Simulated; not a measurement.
# Sr2H2I2, a composed functional: a self-consistent calculation at fixed positions

Program: an electronic-structure code (development build), plane waves with its own PAW datasets. The cell is a known structure type with other elements put in, at an estimated volume. It was generated, and needn't be a real material.

## Input

Lengths are in Å, energies in eV and positions fractional. Keys for the starting density, mixing and convergence are left out.

```yaml
crystal:
  lattice:
    - [4.132101, 0.0, 0.0]
    - [0.0, 4.132101, 0.0]
    - [0.0, 0.0, 9.075195]
  atoms:
    - { symbol: Sr, position: [0.0, 0.5, 0.16] }
    - { symbol: Sr, position: [0.5, 0.0, 0.84] }
    - { symbol: H, position: [0.0, 0.0, 0.0] }
    - { symbol: H, position: [0.5, 0.5, 0.0] }
    - { symbol: I, position: [0.0, 0.5, 0.675] }
    - { symbol: I, position: [0.5, 0.0, 0.325] }
kpoints:
  mp_grid: { grid: [3, 3, 1], shift: [0, 0, 0] }
magnetization:
  spin_polarized: false
scf:
  occupations: { method: gaussian, width: 0.0476 }
hamiltonian:
  pseudopotentials: { kind: paw }
  xc:
    exchange: pbe
    correlation: pbe
    exx: { coeff: 0.258, omega: 0.331 }
basis:
  ecutwfc: 420
```

## Result

The hybrid ran on the mesh above. Its free energy and density were then corrected to a 4×4×2 mesh, by adding the change that a PBE run showed between the two meshes.

- Free energy: -22168.2589 eV per cell, -3694.7098 eV per atom (its zero depends on the PAW datasets)
- Valence electrons: 56
- k-points at the start of the run: 3
- Spin: not polarised

Electrons near each atom are the smooth valence density's integral over a sphere (radii in Å: Sr 1.40, H 0.66, I 1.40). The spheres may overlap, only waves up to 11 Å⁻¹ are summed, and the values aren't ionic charges.

| Atom | Electrons |
|---|---|
| Sr 1 | 8.02 |
| Sr 2 | 8.02 |
| H 3 | 0.65 |
| H 4 | 0.65 |
| I 5 | 15.18 |
| I 6 | 15.18 |

Long-wave Fourier components of the smooth valence density, as its integral over the cell times exp(-iG·r), in electrons:

| h k l | d, Å | Re | Im |
|---|---|---|---|
| 0 0 1 | 9.075 | -2.90 | 0.00 |
| 0 0 2 | 4.538 | -19.3 | 0.00 |
| 0 1 1 | 3.761 | 0.00 | -11.7 |
| 0 1 -1 | 3.761 | 0.00 | 11.7 |
| 1 0 1 | 3.761 | 0.00 | 11.7 |
| 1 0 -1 | 3.761 | 0.00 | -11.7 |
| 0 1 2 | 3.055 | 0.00 | 25.2 |
| 0 1 -2 | 3.055 | 0.00 | -25.2 |
| 1 0 2 | 3.055 | 0.00 | -25.2 |
| 1 0 -2 | 3.055 | 0.00 | 25.2 |
| 0 0 3 | 3.025 | 12.4 | 0.00 |
| 1 1 0 | 2.922 | -27.1 | 0.00 |
| 1 -1 0 | 2.922 | -27.1 | 0.00 |
| 1 1 1 | 2.781 | 5.56 | 0.00 |

This state isn't known to be the ground state.
